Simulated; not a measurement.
# Ge2Y2Al, a composed functional: a self-consistent calculation at fixed positions

Program: an electronic-structure code (development build), plane waves with its own PAW datasets. The cell is a known structure type with other elements put in, then strained and with its atoms displaced. It was generated, and needn't be a real material.

## Input

Lengths are in Å, energies in eV and positions fractional. Keys for the starting density, mixing and convergence are left out.

```yaml
crystal:
  lattice:
    - [0.046388, -0.015836, 4.200266]
    - [4.413907, -3.064034, 2.160983]
    - [4.246364, 2.881437, -2.061759]
  atoms:
    - { symbol: Ge, position: [0.810136, 0.66375, 0.296721] }
    - { symbol: Ge, position: [0.198095, 0.299553, 0.685324] }
    - { symbol: "Y", position: [0.552138, 0.675108, 0.697161] }
    - { symbol: "Y", position: [0.535698, 0.25742, 0.309857] }
    - { symbol: Al, position: [0.989577, 0.002168, 0.00875] }
kpoints:
  mp_grid: { grid: [5, 4, 4], shift: [0.0, 0.5, 0.5] }
magnetization:
  spin_polarized: false
scf:
  occupations: { method: fermi_dirac }
  lower_state_search: "off"
hamiltonian:
  pseudopotentials: { kind: paw }
  xc: { exchange: r2scan, correlation: pbesol }
basis:
  ecutwfc: 500
```

## Result

- Free energy: -16895.4174 eV per cell, -3379.0835 eV per atom (its zero depends on the PAW datasets)
- Energy extrapolated to zero smearing: -16895.3848 eV per cell
- Valence electrons: 53
- k-points at the start of the run: 40
- Spin: not polarised

Electrons near each atom are the smooth valence density's integral over a sphere (radii in Å: Ge 1.40, Y 1.40, Al 1.40). The spheres may overlap, only waves up to 11 Å⁻¹ are summed, and the values aren't ionic charges.

| Atom | Electrons |
|---|---|
| Ge 1 | 13.33 |
| Ge 2 | 13.36 |
| Y 3 | 8.90 |
| Y 4 | 8.90 |
| Al 5 | 1.91 |

Long-wave Fourier components of the smooth valence density, as its integral over the cell times exp(-iG·r), in electrons:

| h k l | d, Å | Re | Im |
|---|---|---|---|
| 0 1 0 | 4.986 | -12.2 | -2.06 |
| 0 0 1 | 4.798 | -12.0 | -0.44 |
| 0 1 1 | 4.327 | 12.1 | 1.55 |
| 1 1 0 | 3.812 | -18.0 | -2.10 |
| 1 0 -1 | 3.745 | -15.7 | 0.62 |
| 1 1 -1 | 3.437 | -2.41 | 0.89 |
| 1 0 0 | 3.415 | -3.44 | 3.17 |
| 0 1 -1 | 2.963 | -3.45 | 1.59 |
| 1 2 0 | 2.748 | 17.3 | 3.06 |
| 1 -1 -1 | 2.688 | 14.0 | -4.61 |
| 1 1 1 | 2.673 | 12.7 | 0.06 |
| 1 0 -2 | 2.638 | 12.4 | -2.22 |
| 0 2 1 | 2.637 | -1.94 | 0.18 |
| 0 1 2 | 2.552 | 2.28 | 0.08 |

This state isn't known to be the ground state.
